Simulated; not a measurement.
# Sm2SnGaSb4, a composed functional: a self-consistent calculation at fixed positions

Program: an electronic-structure code (development build), plane waves with its own PAW datasets. The cell is a crystal's, with a point defect. It was generated, and needn't be a real material.

## Input

Lengths are in Å, energies in eV and positions fractional. Keys for the starting density, mixing and convergence are left out.

```yaml
crystal:
  lattice:
    - [4.293578, -0.011998, 0.019869]
    - [2.17755, -10.992521, 0.00685]
    - [-0.019976, -0.00121, -4.318947]
  atoms:
    - { symbol: Sm, position: [0.188396, 0.729974, 0.782807] }
    - { symbol: Sm, position: [0.849421, 0.270372, 0.258939] }
    - { symbol: Sn, position: [0.18754, 0.000778, 0.003281] }
    - { symbol: Ga, position: [0.813156, 0.994197, 0.551102] }
    - { symbol: Sb, position: [0.406826, 0.174571, 0.77433] }
    - { symbol: Sb, position: [0.582268, 0.802268, 0.268683] }
    - { symbol: Sb, position: [0.745272, 0.523559, 0.741204] }
    - { symbol: Sb, position: [0.273271, 0.484274, 0.237071] }
kpoints:
  mp_grid: { grid: [4, 2, 4], shift: [0.5, 0.5, 0.5] }
magnetization:
  spin_polarized: false
scf:
  occupations: { method: fermi_dirac }
  lower_state_search: "off"
hamiltonian:
  pseudopotentials: { kind: paw }
  xc:
    exchange: { pbe: { weight: 1.0, kappa: 0.709, mu: 0.2766 } }
    correlation: pbesol
basis:
  ecutwfc: 420
```

## Result

- Free energy: -52671.1962 eV per cell, -6583.8995 eV per atom (its zero depends on the PAW datasets)
- Energy extrapolated to zero smearing: -52670.5851 eV per cell
- Valence electrons: 119
- k-points at the start of the run: 16
- Spin: not polarised

Electrons near each atom are the smooth valence density's integral over a sphere (radii in Å: Sm 1.40, Sn 1.40, Ga 1.40, Sb 1.40). The spheres may overlap, only waves up to 11 Å⁻¹ are summed, and the values aren't ionic charges.

| Atom | Electrons |
|---|---|
| Sm 1 | 13.83 |
| Sm 2 | 13.75 |
| Sn 3 | 12.54 |
| Ga 4 | 12.13 |
| Sb 5 | 13.41 |
| Sb 6 | 13.31 |
| Sb 7 | 13.17 |
| Sb 8 | 13.16 |

Long-wave Fourier components of the smooth valence density, as its integral over the cell times exp(-iG·r), in electrons:

| h k l | d, Å | Re | Im |
|---|---|---|---|
| 0 1 0 | 10.986 | 4.81 | 1.92 |
| 0 2 0 | 5.493 | 4.99 | -2.95 |
| 0 0 1 | 4.319 | 2.75 | 2.89 |
| 1 1 0 | 4.218 | 6.83 | -3.73 |
| 1 0 0 | 4.209 | -2.16 | -1.67 |
| 0 1 1 | 4.020 | -4.40 | 4.14 |
| 0 1 -1 | 4.019 | 4.48 | -5.01 |
| 1 2 0 | 3.713 | 0.41 | 2.89 |
| 1 -1 0 | 3.695 | -3.65 | 2.33 |
| 0 3 0 | 3.662 | -10.8 | -1.89 |
| 0 2 1 | 3.396 | 21.9 | 1.86 |
| 0 2 -1 | 3.394 | -24.4 | -7.87 |
| 1 3 0 | 3.080 | 6.96 | 7.61 |
| 1 -2 0 | 3.062 | 14.7 | -0.81 |

This state isn't known to be the ground state.
